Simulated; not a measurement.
# O2CrK, PBE: a self-consistent calculation at fixed positions

Program: an electronic-structure code (development build), plane waves with its own PAW datasets. The cell is a known structure type with other elements put in, at an estimated volume. It was generated, and needn't be a real material.

## Input

Lengths are in Å, energies in eV and positions fractional. Keys for the starting density, mixing and convergence are left out.

```yaml
crystal:
  lattice:
    - [0.0, 3.20153803, 0.0]
    - [2.98325116, -1.60076902, 0.0]
    - [-0.79181019, 1.60076902, -5.86127679]
  atoms:
    - { symbol: O, position: [0.278, 0.761, 0.205] }
    - { symbol: O, position: [0.722, 0.239, 0.795] }
    - { symbol: Cr, position: [0.0, 0.0, 0.0], spin: 3, spin_axis: [1.0, 0.0, 0.0] }
    - { symbol: K, position: [0.5, 0.5, 0.5] }
kpoints:
  mp_grid: { grid: [6, 6, 3], shift: [0.5, 0.5, 0.5] }
magnetization:
  noncollinear: true
  spin_orbit: false
  spin_spiral: { q: [0.315, -0.101, -0.154] }
scf:
  occupations: { method: gaussian, width: 0.0109 }
hamiltonian:
  pseudopotentials: { kind: paw }
  xc: pbe
basis:
  ecutwfc: 420
```

## Result

- Free energy: -6051.3216 eV per cell, -1512.8304 eV per atom (its zero depends on the PAW datasets)
- Energy extrapolated to zero smearing: -6051.3216 eV per cell
- Valence electrons: 35
- k-points at the start of the run: 54
- Spin: spinor wavefunctions

Electrons near each atom are the smooth valence density's integral over a sphere (radii in Å: O 0.95, Cr 1.40, K 1.40). The spheres may overlap, only waves up to 11 Å⁻¹ are summed, and the values aren't ionic charges. The spin moments are the program's own, under a smooth weight round each atom that overlaps its neighbours', so an atom can show some of a neighbour's spin and they needn't add up to the total. Each is in the spiral's frame at its atom.

| Atom | Electrons | Spin moment (x, y, z), μB |
|---|---|---|
| O 1 | 5.56 | 0.02, 0.02, 0.00 |
| O 2 | 5.56 | 0.02, -0.02, 0.00 |
| Cr 3 | 12.93 | 2.71, 0.00, 0.00 |
| K 4 | 7.99 | 0.00, 0.00, 0.00 |

Long-wave Fourier components of the smooth valence density, as its integral over the cell times exp(-iG·r), in electrons:

| h k l | d, Å | Re | Im |
|---|---|---|---|
| 0 0 1 | 5.861 | 7.92 | 0.00 |
| 0 1 0 | 2.956 | 4.78 | 0.00 |
| 0 0 2 | 2.931 | 6.55 | 0.00 |
| 0 1 -1 | 2.794 | 5.52 | 0.00 |
| 1 0 0 | 2.778 | 2.57 | 0.00 |
| 1 -1 1 | 2.778 | 2.57 | 0.00 |
| 1 -1 0 | 2.699 | 4.91 | 0.00 |
| 1 0 1 | 2.699 | 4.91 | 0.00 |
| 0 1 1 | 2.508 | 20.1 | 0.00 |
| 1 0 -1 | 2.357 | 18.2 | 0.00 |
| 1 -1 2 | 2.357 | 18.2 | 0.00 |
| 0 1 -2 | 2.236 | -0.22 | 0.00 |
| 1 0 2 | 2.218 | 1.29 | 0.00 |
| 1 -1 -1 | 2.218 | 1.29 | 0.00 |

This state isn't known to be the ground state.
